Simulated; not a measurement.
# Os2, r2SCAN: a self-consistent calculation at fixed positions

Program: an electronic-structure code (development build), plane waves with its own PAW datasets. The cell matches entry 9008510 of the Crystallography Open Database, at 1.029 times its volume per atom.

## Input

Lengths are in Å, energies in eV and positions fractional. Keys for the starting density, mixing and convergence are left out.

```yaml
crystal:
  lattice:
    - [1.380562, 2.3912, 0.0]
    - [-1.380562, 2.3912, 0.0]
    - [0.0, 0.0, 4.359934]
  atoms:
    - { symbol: Os, position: [0.33333, 0.33334, 0.25] }
    - { symbol: Os, position: [0.66666, 0.66667, 0.75] }
kpoints:
  mp_grid: { grid: [7, 7, 4], shift: [0.0, 0.0, 0.0] }
magnetization:
  spin_polarized: false
scf:
  occupations: { method: fermi_dirac }
  lower_state_search: "off"
hamiltonian:
  pseudopotentials: { kind: paw }
  xc: r2scan
basis:
  ecutwfc: 500
```

## Result

- Free energy: -22795.2006 eV per cell, -11397.6003 eV per atom (its zero depends on the PAW datasets)
- Energy extrapolated to zero smearing: -22795.1693 eV per cell
- Valence electrons: 32
- k-points at the start of the run: 24
- Spin: not polarised

Electrons near each atom are the smooth valence density's integral over a sphere (radii in Å: Os 1.40). The spheres may overlap, only waves up to 11 Å⁻¹ are summed, and the values aren't ionic charges.

| Atom | Electrons |
|---|---|
| Os 1 | 15.10 |
| Os 2 | 15.10 |

Long-wave Fourier components of the smooth valence density, as its integral over the cell times exp(-iG·r), in electrons:

| h k l | d, Å | Re | Im |
|---|---|---|---|
| 0 1 0 | 2.391 | -6.81 | 0.00 |
| 1 0 0 | 2.391 | -6.81 | 0.00 |
| 1 1 0 | 2.391 | -6.81 | 0.00 |
| 0 0 2 | 2.180 | -11.8 | 0.00 |
| 0 1 1 | 2.097 | -9.54 | 0.00 |
| 0 1 -1 | 2.097 | 9.54 | 0.00 |
| 1 0 1 | 2.097 | -9.54 | 0.00 |
| 1 0 -1 | 2.097 | 9.54 | 0.00 |
| 1 1 1 | 2.097 | 9.54 | 0.00 |
| 1 1 -1 | 2.097 | -9.54 | 0.00 |
| 0 1 2 | 1.611 | 3.14 | 0.00 |
| 0 1 -2 | 1.611 | 3.14 | 0.00 |
| 1 0 2 | 1.611 | 3.14 | 0.00 |
| 1 0 -2 | 1.611 | 3.14 | 0.00 |

This state isn't known to be the ground state.
